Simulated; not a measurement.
# GaHGeCa, PBE: a self-consistent calculation at fixed positions

Program: an electronic-structure code (development build), plane waves with its own PAW datasets. The cell is strained, with displaced atoms. It was generated, and needn't be a real material.

## Input

Lengths are in Å, energies in eV and positions fractional. Keys for the starting density, mixing and convergence are left out.

```yaml
crystal:
  lattice:
    - [2.131286, 3.60769, -0.073615]
    - [-1.911871, 3.481011, 0.07309]
    - [-0.169628, -0.000351, 5.006577]
  atoms:
    - { symbol: Ga, position: [0.669113, 0.65904, 0.553907] }
    - { symbol: H, position: [0.621964, 0.720285, 0.944835] }
    - { symbol: Ge, position: [0.375542, 0.286088, 0.412462] }
    - { symbol: Ca, position: [0.981266, 0.01948, 0.994243] }
kpoints:
  mp_grid: { grid: [5, 5, 4], shift: [0.5, 0.5, 0.5] }
magnetization:
  spin_polarized: false
scf:
  occupations: { method: gaussian, width: 0.0681 }
  lower_state_search: "off"
hamiltonian:
  pseudopotentials: { kind: paw }
  xc: pbe
basis:
  ecutwfc: 420
```

## Result

- Free energy: -9911.8813 eV per cell, -2477.9703 eV per atom (its zero depends on the PAW datasets)
- Energy extrapolated to zero smearing: -9911.8813 eV per cell
- Valence electrons: 38
- k-points at the start of the run: 50
- Spin: not polarised

Electrons near each atom are the smooth valence density's integral over a sphere (radii in Å: Ga 1.40, H 0.66, Ge 1.40, Ca 1.40). The spheres may overlap, only waves up to 11 Å⁻¹ are summed, and the values aren't ionic charges.

| Atom | Electrons |
|---|---|
| Ga 1 | 12.27 |
| H 2 | 0.64 |
| Ge 3 | 13.17 |
| Ca 4 | 8.44 |

Long-wave Fourier components of the smooth valence density, as its integral over the cell times exp(-iG·r), in electrons:

| h k l | d, Å | Re | Im |
|---|---|---|---|
| 0 0 1 | 4.997 | -12.3 | -2.03 |
| 1 0 0 | 3.600 | -6.67 | 2.45 |
| 1 1 0 | 3.539 | -4.38 | -0.36 |
| 0 1 0 | 3.412 | -1.66 | -2.01 |
| 1 0 -1 | 3.009 | 21.6 | -2.69 |
| 0 1 1 | 2.901 | 4.09 | 0.51 |
| 1 1 1 | 2.893 | 20.3 | 1.24 |
| 1 1 -1 | 2.884 | 6.21 | -1.35 |
| 1 0 1 | 2.840 | 8.30 | 1.55 |
| 0 1 -1 | 2.741 | 18.4 | 1.08 |
| 0 0 2 | 2.499 | 15.5 | 3.26 |
| 1 0 -2 | 2.114 | -10.0 | 5.85 |
| 2 1 0 | 2.094 | 18.8 | -1.08 |
| 0 1 2 | 2.077 | 9.94 | 2.46 |

This state isn't known to be the ground state.
